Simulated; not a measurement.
# B2Ru3La, a composed functional +U: a self-consistent calculation at fixed positions

Program: an electronic-structure code (development build), plane waves with its own PAW datasets. The cell is a slab in vacuum. It was generated, and needn't be a real material.

## Input

Lengths are in Å, energies in eV and positions fractional. Keys for the starting density, mixing and convergence are left out.

```yaml
crystal:
  lattice:
    - [5.63228, 0.0, 0.0]
    - [2.814146, -5.756795, 0.0]
    - [0.0, 0.0, 19.15467891]
  atoms:
    - { symbol: B, position: [0.431164, 0.184427, 0.51333553] }
    - { symbol: B, position: [0.82205, 0.413756, 0.55624419] }
    - { symbol: Ru, position: [0.482873, 0.474164, 0.46156473], spin: 2.0 }
    - { symbol: Ru, position: [0.543765, 0.834111, 0.53355255], spin: 2.0 }
    - { symbol: Ru, position: [0.006394, 0.479115, 0.47767754], spin: 2.0 }
    - { symbol: La, position: [0.029724, 0.959196, 0.44375581] }
kpoints:
  mp_grid: { grid: [4, 3, 1], shift: [0.0, 0.0, 0.0] }
magnetization:
  spin_polarized: true
scf:
  occupations: { method: fermi_dirac }
hamiltonian:
  pseudopotentials: { kind: paw }
  xc: { exchange: r2scan, correlation: pbesol }
  hubbard:
    projectors: all-electron-ortho-atomic
    sites: [{ species: Ru, l: d, u_eff: 2.09 }]
efield:
  axis: 3
  dipole_correction: true
  amplitude: 0.104
basis:
  ecutwfc: 500
```

## Result

- Free energy: -24270.2146 eV per cell, -4045.0358 eV per atom (its zero depends on the PAW datasets)
- Energy extrapolated to zero smearing: -24270.1503 eV per cell
- Valence electrons: 65
- k-points at the start of the run: 7
- Spin: collinear
- Total spin moment of the cell: about 4.5 μB

Electrons near each atom are the smooth valence density's integral over a sphere (radii in Å: B 1.15, Ru 1.40, La 1.40). The spheres may overlap, only waves up to 11 Å⁻¹ are summed, and the values aren't ionic charges. The spin moments are the program's own, from other spheres that don't overlap.

| Atom | Electrons | Spin moment, μB |
|---|---|---|
| B 1 | 2.54 | -0.21 |
| B 2 | 2.47 | -0.09 |
| Ru 3 | 14.94 | 1.45 |
| Ru 4 | 14.93 | 1.40 |
| Ru 5 | 15.13 | 0.99 |
| La 6 | 8.10 | -0.16 |

Long-wave Fourier components of the smooth valence density, as the integral over the cell of the density times exp(-iG·r), in electrons:

| h k l | d, Å | Re | Im |
|---|---|---|---|
| 0 0 1 | 19.155 | -62.1 | -5.04 |
| 0 0 2 | 9.577 | 54.1 | 9.05 |
| 0 0 3 | 6.385 | -42.9 | -11.4 |
| 0 1 0 | 5.757 | -14.1 | 6.34 |
| 0 1 1 | 5.513 | 12.0 | -2.56 |
| 0 1 -1 | 5.513 | 15.8 | -9.60 |
| 1 0 0 | 5.060 | -6.81 | 1.35 |
| 1 1 0 | 5.059 | -4.47 | -7.05 |
| 0 1 2 | 4.934 | -9.43 | -1.60 |
| 0 1 -2 | 4.934 | -16.9 | 12.3 |
| 1 0 1 | 4.892 | 4.54 | -4.67 |
| 1 0 -1 | 4.892 | 8.87 | 2.16 |
| 1 1 1 | 4.891 | 8.19 | 1.24 |
| 1 1 -1 | 4.891 | 1.62 | 12.3 |

This state isn't known to be the ground state.
